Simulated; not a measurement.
# Ba2RuO6W, r2SCAN with spin-orbit coupling: a self-consistent calculation at fixed positions

Program: an electronic-structure code (development build), plane waves with its own PAW datasets. The cell is a known structure type with other elements put in, at an estimated volume. It was generated, and needn't be a real material.

## Input

Lengths are in Å, energies in eV and positions fractional. Keys for the starting density, mixing and convergence are left out.

```yaml
crystal:
  lattice:
    - [0.0, 4.103158, 4.103158]
    - [4.103158, 0.0, 4.103158]
    - [4.103158, 4.103158, 0.0]
  atoms:
    - { symbol: Ba, position: [0.25, 0.25, 0.25] }
    - { symbol: Ba, position: [0.75, 0.75, 0.75] }
    - { symbol: Ru, position: [0.0, 0.0, 0.0] }
    - { symbol: O, position: [0.7375, 0.2625, 0.2625] }
    - { symbol: O, position: [0.2625, 0.7375, 0.2625] }
    - { symbol: O, position: [0.2625, 0.7375, 0.7375] }
    - { symbol: O, position: [0.7375, 0.2625, 0.7375] }
    - { symbol: O, position: [0.2625, 0.2625, 0.7375] }
    - { symbol: O, position: [0.7375, 0.7375, 0.2625] }
    - { symbol: W, position: [0.5, 0.5, 0.5] }
kpoints:
  mp_grid: { grid: [4, 4, 4], shift: [0.0, 0.0, 0.0] }
magnetization:
  noncollinear: true
  spin_orbit: true
scf:
  occupations: { method: fermi_dirac }
hamiltonian:
  pseudopotentials: { kind: paw_fr }
  xc: r2scan
basis:
  ecutwfc: 500
```

## Result

- Free energy: -31579.9313 eV per cell, -3157.9931 eV per atom (its zero depends on the PAW datasets)
- Energy extrapolated to zero smearing: -31579.9303 eV per cell
- Valence electrons: 86
- k-points at the start of the run: 8
- Spin: spinor wavefunctions, with every site's spin moment under 0.01 μB

Electrons near each atom are the smooth valence density's integral over a sphere (radii in Å: Ba 1.40, Ru 1.40, O 0.95, W 1.40). The spheres may overlap, only waves up to 11 Å⁻¹ are summed, and the values aren't ionic charges.

| Atom | Electrons |
|---|---|
| Ba 1 | 7.38 |
| Ba 2 | 7.38 |
| Ru 3 | 15.04 |
| O 4 | 5.75 |
| O 5 | 5.75 |
| O 6 | 5.75 |
| O 7 | 5.75 |
| O 8 | 5.75 |
| O 9 | 5.75 |
| W 10 | 13.26 |

Long-wave Fourier components of the smooth valence density, as its integral over the cell times exp(-iG·r), in electrons:

| h k l | d, Å | Re | Im |
|---|---|---|---|
| 0 0 1 | 4.738 | -0.05 | 0.00 |
| 0 1 0 | 4.738 | -0.05 | 0.00 |
| 1 0 0 | 4.738 | -0.05 | 0.00 |
| 1 1 1 | 4.738 | -0.05 | 0.00 |
| 0 1 1 | 4.103 | 21.1 | 0.00 |
| 1 0 1 | 4.103 | 21.1 | 0.00 |
| 1 1 0 | 4.103 | 21.1 | 0.00 |
| 1 2 1 | 2.901 | 13.9 | 0.00 |
| 2 1 1 | 2.901 | 13.9 | 0.00 |
| 0 1 -1 | 2.901 | 13.9 | 0.00 |
| 1 0 -1 | 2.901 | 13.9 | 0.00 |
| 1 1 2 | 2.901 | 13.9 | 0.00 |
| 1 -1 0 | 2.901 | 13.9 | 0.00 |
| 0 1 2 | 2.474 | 2.90 | 0.00 |

This state isn't known to be the ground state.
